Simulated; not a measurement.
# F6CrHg, PBE: a self-consistent calculation at fixed positions

Program: an electronic-structure code (development build), plane waves with its own PAW datasets. The cell is strained, with displaced atoms. It was generated, and needn't be a real material.

## Input

Lengths are in Å, energies in eV and positions fractional. Keys for the starting density, mixing and convergence are left out.

```yaml
crystal:
  lattice:
    - [5.009658, 0.018004, -0.008574]
    - [-2.489237, 4.340668, -0.033575]
    - [-0.018346, -2.940316, 4.640477]
  atoms:
    - { symbol: F, position: [0.25587, 0.856269, 0.787592] }
    - { symbol: F, position: [0.915403, 0.153557, 0.772781] }
    - { symbol: F, position: [0.625298, 0.554521, 0.796075] }
    - { symbol: F, position: [0.741023, 0.132956, 0.214397] }
    - { symbol: F, position: [0.073014, 0.852051, 0.222582] }
    - { symbol: F, position: [0.366923, 0.444574, 0.210428] }
    - { symbol: Cr, position: [0.013015, 0.010019, 0.997319], spin: 3.0 }
    - { symbol: Hg, position: [0.504021, 0.004196, 0.495682] }
kpoints:
  mp_grid: { grid: [4, 5, 4], shift: [0.0, 0.0, 0.0] }
magnetization:
  spin_polarized: true
  magnetic_field: 209.27
scf:
  occupations: { method: tetrahedron }
hamiltonian:
  pseudopotentials: { kind: paw }
  xc: pbe
basis:
  ecutwfc: 420
```

## Result

- Free energy: -22040.2218 eV per cell, -2755.0277 eV per atom (its zero depends on the PAW datasets)
- Valence electrons: 76
- k-points at the start of the run: 42
- Spin: collinear
- Total spin moment of the cell: about 2.0 μB

Electrons near each atom are the smooth valence density's integral over a sphere (radii in Å: F 0.96, Cr 1.40, Hg 1.40). The spheres may overlap, only waves up to 11 Å⁻¹ are summed, and the values aren't ionic charges. The spin moments are the program's own, from other spheres that don't overlap.

| Atom | Electrons | Spin moment, μB |
|---|---|---|
| F 1 | 6.70 | 0.01 |
| F 2 | 6.73 | 0.00 |
| F 3 | 6.72 | -0.01 |
| F 4 | 6.71 | 0.00 |
| F 5 | 6.72 | -0.01 |
| F 6 | 6.76 | 0.01 |
| Cr 7 | 15.00 | 1.58 |
| Hg 8 | 18.62 | -0.03 |

Long-wave Fourier components of the smooth valence density, as its integral over the cell times exp(-iG·r), in electrons:

| h k l | d, Å | Re | Im |
|---|---|---|---|
| 0 0 1 | 4.615 | 3.56 | -0.29 |
| 0 1 -1 | 4.170 | -1.27 | 0.75 |
| 1 0 0 | 4.140 | -2.67 | -0.28 |
| 1 -1 0 | 4.124 | -1.68 | 0.33 |
| 1 0 -1 | 3.705 | 26.1 | -1.48 |
| 1 -1 1 | 3.679 | 25.9 | -0.52 |
| 0 1 0 | 3.654 | 27.8 | -0.91 |
| 0 1 -2 | 2.732 | 19.3 | -1.03 |
| 1 -1 -1 | 2.695 | 20.1 | -0.16 |
| 1 0 1 | 2.694 | 17.3 | -0.71 |
| 1 1 -1 | 2.517 | 3.38 | -2.76 |
| 2 -1 0 | 2.505 | 6.79 | -1.43 |
| 1 -2 1 | 2.502 | 3.11 | 0.66 |
| 1 0 -2 | 2.349 | -3.50 | 0.34 |

This state isn't known to be the ground state.
